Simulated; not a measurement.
# Ba2Sb4, r2SCAN: a self-consistent calculation at fixed positions

Program: an electronic-structure code (development build), plane waves with its own PAW datasets. The cell is a slab in vacuum. It was generated, and needn't be a real material.

## Input

Lengths are in Å, energies in eV and positions fractional. Keys for the starting density, mixing and convergence are left out.

```yaml
crystal:
  lattice:
    - [4.418165, 0.0, 0.0]
    - [-0.077467, 9.424893, 0.0]
    - [0.0, 0.0, 14.480359]
  atoms:
    - { symbol: Ba, position: [0.241702, 0.237978, 0.183997] }
    - { symbol: Ba, position: [0.710554, 0.635484, 0.20942] }
    - { symbol: Sb, position: [0.214325, 0.935809, 0.304351] }
    - { symbol: Sb, position: [0.801858, 0.950624, 0.108302] }
    - { symbol: Sb, position: [0.214782, 0.577422, 0.050734] }
    - { symbol: Sb, position: [0.664391, 0.395597, 0.036573] }
kpoints:
  mp_grid: { grid: [4, 2, 1], shift: [0.0, 0.5, 0.0] }
magnetization:
  spin_polarized: false
scf:
  occupations: { method: fermi_dirac }
  lower_state_search: "off"
hamiltonian:
  pseudopotentials: { kind: paw }
  xc: r2scan
basis:
  ecutwfc: 500
```

## Result

- Free energy: -37925.6907 eV per cell, -6320.9484 eV per atom (its zero depends on the PAW datasets)
- Energy extrapolated to zero smearing: -37925.6205 eV per cell
- Valence electrons: 80
- k-points at the start of the run: 4
- Spin: not polarised

Electrons near each atom are the smooth valence density's integral over a sphere (radii in Å: Ba 1.40, Sb 1.40). The spheres may overlap, only waves up to 11 Å⁻¹ are summed, and the values aren't ionic charges.

| Atom | Electrons |
|---|---|
| Ba 1 | 7.39 |
| Ba 2 | 7.42 |
| Sb 3 | 12.93 |
| Sb 4 | 12.93 |
| Sb 5 | 13.18 |
| Sb 6 | 13.18 |

Long-wave Fourier components of the smooth valence density, as the integral over the cell of the density times exp(-iG·r), in electrons:

| h k l | d, Å | Re | Im |
|---|---|---|---|
| 0 0 1 | 14.480 | 40.8 | -48.5 |
| 0 1 0 | 9.425 | -2.09 | 5.83 |
| 0 1 1 | 7.899 | -11.0 | -11.8 |
| 0 1 -1 | 7.899 | -23.9 | 6.99 |
| 0 0 2 | 7.240 | 2.93 | -28.6 |
| 0 1 2 | 5.742 | -23.0 | 3.59 |
| 0 1 -2 | 5.742 | -19.1 | -14.0 |
| 0 0 3 | 4.827 | 10.1 | -15.2 |
| 0 2 0 | 4.712 | 20.4 | 9.90 |
| 0 2 1 | 4.481 | 16.2 | -7.60 |
| 0 2 -1 | 4.481 | 6.05 | 12.6 |
| 1 0 0 | 4.418 | 1.77 | -1.84 |
| 0 1 3 | 4.296 | -6.82 | 9.70 |
| 0 1 -3 | 4.296 | -5.52 | -4.85 |

This state isn't known to be the ground state.
